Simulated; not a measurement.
# HBr, r2SCAN: a self-consistent calculation at fixed positions

Program: an electronic-structure code (development build), plane waves with its own PAW datasets. The cell matches entry 1010386 of the Crystallography Open Database, at 0.979 times its volume per atom.

## Input

Lengths are in Å, energies in eV and positions fractional. Keys for the starting density, mixing and convergence are left out.

```yaml
crystal:
  lattice:
    - [0.0, 2.80039149, 3.01042085]
    - [2.75818701, 0.0, 3.01042085]
    - [2.75818701, 2.80039149, 0.0]
  atoms:
    - { symbol: H, position: [0.0, 0.0, 0.0] }
    - { symbol: Br, position: [0.5, 0.5, 0.5] }
kpoints:
  mp_grid: { grid: [6, 6, 6], shift: [0.0, 0.5, 0.5] }
magnetization:
  spin_polarized: false
scf:
  occupations: { method: fermi_dirac }
  lower_state_search: "off"
hamiltonian:
  pseudopotentials: { kind: paw }
  xc: r2scan
basis:
  ecutwfc: 500
```

## Result

- Free energy: -2806.3142 eV per cell, -1403.1571 eV per atom (its zero depends on the PAW datasets)
- Energy extrapolated to zero smearing: -2806.3023 eV per cell
- Valence electrons: 8
- k-points at the start of the run: 42
- Spin: not polarised

Electrons near each atom are the smooth valence density's integral over a sphere (radii in Å: H 0.66, Br 1.40). The spheres may overlap, only waves up to 11 Å⁻¹ are summed, and the values aren't ionic charges.

| Atom | Electrons |
|---|---|
| H 1 | 0.32 |
| Br 2 | 5.80 |

Long-wave Fourier components of the smooth valence density, as its integral over the cell times exp(-iG·r), in electrons:

| h k l | d, Å | Re | Im |
|---|---|---|---|
| 0 1 0 | 3.291 | -2.78 | 0.00 |
| 0 0 1 | 3.291 | -2.78 | 0.00 |
| 1 0 0 | 3.291 | -2.78 | 0.00 |
| 1 1 1 | 3.291 | -2.78 | 0.00 |
| 1 1 0 | 3.010 | 3.21 | 0.00 |
| 1 0 1 | 2.800 | 2.82 | 0.00 |
| 0 1 1 | 2.758 | 2.74 | 0.00 |
| 0 1 -1 | 2.050 | 1.08 | 0.00 |
| 2 1 1 | 2.050 | 1.08 | 0.00 |
| 1 2 1 | 2.034 | 1.05 | 0.00 |
| 1 0 -1 | 2.034 | 1.05 | 0.00 |
| 1 1 2 | 1.965 | 0.90 | 0.00 |
| 1 -1 0 | 1.965 | 0.90 | 0.00 |
| 1 2 0 | 1.787 | -0.12 | 0.00 |

This state isn't known to be the ground state.
